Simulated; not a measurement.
# Ca2NaAlF6, PBE: a self-consistent calculation at fixed positions

Program: an electronic-structure code (development build), plane waves with its own PAW datasets. The cell is a known structure type with other elements put in, then strained and with its atoms displaced. It was generated, and needn't be a real material.

## Input

Lengths are in Å, energies in eV and positions fractional. Keys for the starting density, mixing and convergence are left out.

```yaml
crystal:
  lattice:
    - [0.000435, 3.929259, 3.924127]
    - [3.912336, 0.00913, 3.915432]
    - [3.918316, 3.926545, 0.003149]
  atoms:
    - { symbol: Ca, position: [0.25047, 0.254899, 0.24762] }
    - { symbol: Ca, position: [0.740311, 0.752141, 0.753242] }
    - { symbol: Na, position: [0.507473, 0.494485, 0.500409] }
    - { symbol: Al, position: [0.002359, 0.999499, 0.997971] }
    - { symbol: F, position: [0.774406, 0.225971, 0.227822] }
    - { symbol: F, position: [0.217555, 0.778043, 0.231296] }
    - { symbol: F, position: [0.220027, 0.775506, 0.773209] }
    - { symbol: F, position: [0.773388, 0.226072, 0.778624] }
    - { symbol: F, position: [0.229845, 0.219226, 0.778084] }
    - { symbol: F, position: [0.775272, 0.779704, 0.224051] }
kpoints:
  mp_grid: { grid: [4, 4, 4], shift: [0.5, 0.0, 0.0] }
magnetization:
  spin_polarized: false
scf:
  occupations: { method: cold, width: 0.1935 }
  lower_state_search: "off"
hamiltonian:
  pseudopotentials: { kind: paw }
  xc: pbe
basis:
  ecutwfc: 420
```

## Result

- Free energy: -10517.8177 eV per cell, -1051.7818 eV per atom (its zero depends on the PAW datasets)
- Energy extrapolated to zero smearing: -10517.8143 eV per cell
- Valence electrons: 74
- k-points at the start of the run: 32
- Spin: not polarised

Electrons near each atom are the smooth valence density's integral over a sphere (radii in Å: Ca 1.40, Na 1.40, Al 1.40, F 0.96). The spheres may overlap, only waves up to 11 Å⁻¹ are summed, and the values aren't ionic charges.

| Atom | Electrons |
|---|---|
| Ca 1 | 8.46 |
| Ca 2 | 8.46 |
| Na 3 | 8.80 |
| Al 4 | 5.69 |
| F 5 | 6.79 |
| F 6 | 6.79 |
| F 7 | 6.79 |
| F 8 | 6.79 |
| F 9 | 6.79 |
| F 10 | 6.80 |

Long-wave Fourier components of the smooth valence density, as its integral over the cell times exp(-iG·r), in electrons:

| h k l | d, Å | Re | Im |
|---|---|---|---|
| 1 1 1 | 4.530 | -0.31 | 0.06 |
| 1 0 0 | 4.529 | -0.64 | 0.40 |
| 0 0 1 | 4.525 | -0.27 | -0.05 |
| 0 1 0 | 4.516 | -0.06 | -0.28 |
| 1 0 1 | 3.923 | 7.49 | -0.80 |
| 1 1 0 | 3.918 | 7.56 | 0.30 |
| 0 1 1 | 3.915 | 7.41 | 0.10 |
| 2 1 1 | 2.777 | 7.80 | 0.46 |
| 1 1 2 | 2.774 | 7.65 | 0.04 |
| 1 0 -1 | 2.772 | 7.72 | 0.55 |
| 1 -1 0 | 2.769 | 7.86 | -0.83 |
| 0 1 -1 | 2.768 | 7.92 | -0.26 |
| 1 2 1 | 2.768 | 7.80 | -0.25 |
| 2 1 2 | 2.368 | -8.38 | 0.42 |

This state isn't known to be the ground state.
